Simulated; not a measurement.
# F10La3Re2, r2SCAN: a self-consistent calculation at fixed positions

Program: an electronic-structure code (development build), plane waves with its own PAW datasets. The cell is a known structure type with other elements put in, at an estimated volume. It was generated, and needn't be a real material.

## Input

Lengths are in Å, energies in eV and positions fractional. Keys for the starting density, mixing and convergence are left out.

```yaml
crystal:
  lattice:
    - [4.130845, 4.112547, 0.0]
    - [4.130845, -4.112547, 0.0]
    - [3.195887, 0.0, -6.718414]
  atoms:
    - { symbol: F, position: [0.6754, 0.6754, 0.5267] }
    - { symbol: F, position: [0.3246, 0.3246, 0.4733] }
    - { symbol: F, position: [0.9037, 0.9037, 0.7189] }
    - { symbol: F, position: [0.0963, 0.0963, 0.2811] }
    - { symbol: La, position: [0.25651, 0.74349, 0.5] }
    - { symbol: La, position: [0.74349, 0.25651, 0.5] }
    - { symbol: F, position: [0.4013, 0.8717, 0.7878] }
    - { symbol: F, position: [0.1283, 0.5987, 0.2122] }
    - { symbol: F, position: [0.5987, 0.1283, 0.2122] }
    - { symbol: F, position: [0.8717, 0.4013, 0.7878] }
    - { symbol: La, position: [0.0, 0.0, 0.0] }
    - { symbol: Re, position: [0.63546, 0.63546, 0.82572] }
    - { symbol: Re, position: [0.36454, 0.36454, 0.17428] }
    - { symbol: F, position: [0.6455, 0.6455, 0.0978] }
    - { symbol: F, position: [0.3545, 0.3545, 0.9022] }
kpoints:
  mp_grid: { grid: [3, 3, 3], shift: [0.0, 0.0, 0.0] }
magnetization:
  spin_polarized: false
scf:
  occupations: { method: gaussian, width: 0.0103 }
  lower_state_search: "off"
hamiltonian:
  pseudopotentials: { kind: paw }
  xc: r2scan
basis:
  ecutwfc: 500
```

## Result

- Free energy: -48658.2430 eV per cell, -3243.8829 eV per atom (its zero depends on the PAW datasets)
- Energy extrapolated to zero smearing: -48658.2425 eV per cell
- Valence electrons: 133
- k-points at the start of the run: 10
- Spin: not polarised

Electrons near each atom are the smooth valence density's integral over a sphere (radii in Å: F 0.96, La 1.40, Re 1.40). The spheres may overlap, only waves up to 11 Å⁻¹ are summed, and the values aren't ionic charges.

| Atom | Electrons |
|---|---|
| F 1 | 6.76 |
| F 2 | 6.76 |
| F 3 | 6.81 |
| F 4 | 6.81 |
| La 5 | 8.18 |
| La 6 | 8.18 |
| F 7 | 6.80 |
| F 8 | 6.80 |
| F 9 | 6.80 |
| F 10 | 6.80 |
| La 11 | 8.11 |
| Re 12 | 14.27 |
| Re 13 | 14.27 |
| F 14 | 6.77 |
| F 15 | 6.77 |

Long-wave Fourier components of the smooth valence density, as its integral over the cell times exp(-iG·r), in electrons:

| h k l | d, Å | Re | Im |
|---|---|---|---|
| 0 0 1 | 6.718 | 4.94 | 0.00 |
| 0 1 0 | 5.526 | -14.0 | 0.00 |
| 1 0 0 | 5.526 | -14.0 | 0.00 |
| 0 1 1 | 5.146 | -23.5 | 0.00 |
| 1 0 1 | 5.146 | -23.5 | 0.00 |
| 1 -1 0 | 4.112 | 27.7 | 0.00 |
| 1 1 1 | 4.091 | 21.7 | 0.00 |
| 1 1 0 | 3.730 | 4.31 | 0.00 |
| 0 1 -1 | 3.726 | 14.8 | 0.00 |
| 1 0 -1 | 3.726 | 14.8 | 0.00 |
| 1 -1 1 | 3.508 | 14.2 | 0.00 |
| 1 -1 -1 | 3.508 | 14.2 | 0.00 |
| 0 1 2 | 3.389 | -0.96 | 0.00 |
| 1 0 2 | 3.389 | -0.96 | 0.00 |

This state isn't known to be the ground state.
